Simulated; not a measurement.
# Te10Hf2, r2SCAN: a self-consistent calculation at fixed positions

Program: an electronic-structure code (development build), plane waves with its own PAW datasets. The cell is a known structure type with other elements put in, at an estimated volume, with no exact symmetry. It was generated, and needn't be a real material.

## Input

Lengths are in Å, energies in eV and positions fractional. Keys for the starting density, mixing and convergence are left out.

```yaml
crystal:
  lattice:
    - [3.98771907, 0.0169605, -0.03694343]
    - [1.96293774, -7.32083098, -0.01223581]
    - [0.12762886, 0.01181617, -13.5711803]
  atoms:
    - { symbol: Te, position: [0.664174, 0.66486, 0.739439] }
    - { symbol: Te, position: [0.342635, 0.339405, 0.252625] }
    - { symbol: Te, position: [0.236241, 0.58574, 0.560802] }
    - { symbol: Te, position: [0.841454, 0.416319, 0.062986] }
    - { symbol: Te, position: [0.777874, 0.417769, 0.43407] }
    - { symbol: Te, position: [0.220389, 0.563549, 0.94786] }
    - { symbol: Hf, position: [0.358662, 0.33703, 0.75954] }
    - { symbol: Hf, position: [0.719356, 0.601559, 0.252139] }
    - { symbol: Te, position: [0.916502, 0.153684, 0.866774] }
    - { symbol: Te, position: [0.060302, 0.838833, 0.351516] }
    - { symbol: Te, position: [0.060527, 0.861474, 0.140692] }
    - { symbol: Te, position: [0.916111, 0.139184, 0.661651] }
kpoints:
  mp_grid: { grid: [5, 3, 2], shift: [0.5, 0.5, 0.0] }
magnetization:
  spin_polarized: false
scf:
  occupations: { method: fermi_dirac }
  lower_state_search: "off"
hamiltonian:
  pseudopotentials: { kind: paw }
  xc: r2scan
basis:
  ecutwfc: 500
```

## Result

- Free energy: -101418.7791 eV per cell, -8451.5649 eV per atom (its zero depends on the PAW datasets)
- Energy extrapolated to zero smearing: -101418.7484 eV per cell
- Valence electrons: 212
- k-points at the start of the run: 16
- Spin: not polarised

Electrons near each atom are the smooth valence density's integral over a sphere (radii in Å: Te 1.40, Hf 1.40). The spheres may overlap, only waves up to 11 Å⁻¹ are summed, and the values aren't ionic charges.

| Atom | Electrons |
|---|---|
| Te 1 | 14.07 |
| Te 2 | 14.23 |
| Te 3 | 14.02 |
| Te 4 | 14.18 |
| Te 5 | 14.13 |
| Te 6 | 14.16 |
| Hf 7 | 23.96 |
| Hf 8 | 23.99 |
| Te 9 | 14.20 |
| Te 10 | 14.11 |
| Te 11 | 14.05 |
| Te 12 | 14.21 |

Long-wave Fourier components of the smooth valence density, as the integral over the cell of the density times exp(-iG·r), in electrons:

| h k l | d, Å | Re | Im |
|---|---|---|---|
| 0 0 1 | 13.569 | 3.09 | -1.30 |
| 0 1 0 | 7.329 | -62.7 | -6.92 |
| 0 0 2 | 6.785 | -49.1 | 2.32 |
| 0 1 -1 | 6.453 | -34.6 | -14.4 |
| 0 1 1 | 6.444 | 36.5 | 2.55 |
| 0 1 -2 | 4.983 | -4.46 | 8.56 |
| 0 1 2 | 4.975 | 7.94 | 2.84 |
| 0 0 3 | 4.523 | 5.49 | -2.61 |
| 1 0 0 | 3.856 | 23.1 | 5.62 |
| 0 1 -3 | 3.852 | 14.0 | 11.3 |
| 0 1 3 | 3.846 | -16.5 | -1.29 |
| 1 1 0 | 3.839 | 24.9 | 3.71 |
| 1 0 1 | 3.727 | 22.2 | -13.8 |
| 1 1 1 | 3.711 | -19.8 | 4.55 |

This state isn't known to be the ground state.
